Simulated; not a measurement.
# Pd3SeI, r2SCAN: a self-consistent calculation at fixed positions

Program: an electronic-structure code (development build), plane waves with its own PAW datasets. The cell is a known structure type with other elements put in, at an estimated volume. It was generated, and needn't be a real material.

## Input

Lengths are in Å, energies in eV and positions fractional. Keys for the starting density, mixing and convergence are left out.

```yaml
crystal:
  lattice:
    - [4.759451, 0.0, 0.0]
    - [0.0, 4.759451, 0.0]
    - [0.0, 0.0, 4.759451]
  atoms:
    - { symbol: Pd, position: [0.5, 0.5, 0.0] }
    - { symbol: Pd, position: [0.0, 0.5, 0.5] }
    - { symbol: Pd, position: [0.5, 0.0, 0.5] }
    - { symbol: Se, position: [0.5, 0.5, 0.5] }
    - { symbol: I, position: [0.0, 0.0, 0.0] }
kpoints:
  mp_grid: { grid: [4, 4, 4], shift: [0.0, 0.0, 0.0] }
magnetization:
  spin_polarized: false
scf:
  occupations: { method: fermi_dirac, width: 0.0254 }
  lower_state_search: "off"
hamiltonian:
  pseudopotentials: { kind: paw }
  xc: r2scan
basis:
  ecutwfc: 500
```

## Result

- Free energy: -33962.6537 eV per cell, -6792.5307 eV per atom (its zero depends on the PAW datasets)
- Energy extrapolated to zero smearing: -33962.6437 eV per cell
- Valence electrons: 87
- k-points at the start of the run: 10
- Spin: not polarised

Electrons near each atom are the smooth valence density's integral over a sphere (radii in Å: Pd 1.40, Se 1.40, I 1.40). The spheres may overlap, only waves up to 11 Å⁻¹ are summed, and the values aren't ionic charges.

| Atom | Electrons |
|---|---|
| Pd 1 | 17.26 |
| Pd 2 | 17.26 |
| Pd 3 | 17.26 |
| Se 4 | 15.77 |
| I 5 | 14.95 |

Long-wave Fourier components of the smooth valence density, as its integral over the cell times exp(-iG·r), in electrons:

| h k l | d, Å | Re | Im |
|---|---|---|---|
| 0 0 1 | 4.760 | -14.9 | 0.00 |
| 0 1 0 | 4.760 | -14.9 | 0.00 |
| 1 0 0 | 4.760 | -14.9 | 0.00 |
| 0 1 1 | 3.365 | 9.97 | 0.00 |
| 0 1 -1 | 3.365 | 9.97 | 0.00 |
| 1 0 1 | 3.365 | 9.97 | 0.00 |
| 1 0 -1 | 3.365 | 9.97 | 0.00 |
| 1 1 0 | 3.365 | 9.97 | 0.00 |
| 1 -1 0 | 3.365 | 9.97 | 0.00 |
| 1 1 1 | 2.748 | 31.6 | 0.00 |
| 1 1 -1 | 2.748 | 31.6 | 0.00 |
| 1 -1 1 | 2.748 | 31.6 | 0.00 |
| 1 -1 -1 | 2.748 | 31.6 | 0.00 |
| 0 0 2 | 2.380 | 45.3 | 0.00 |

This state isn't known to be the ground state.
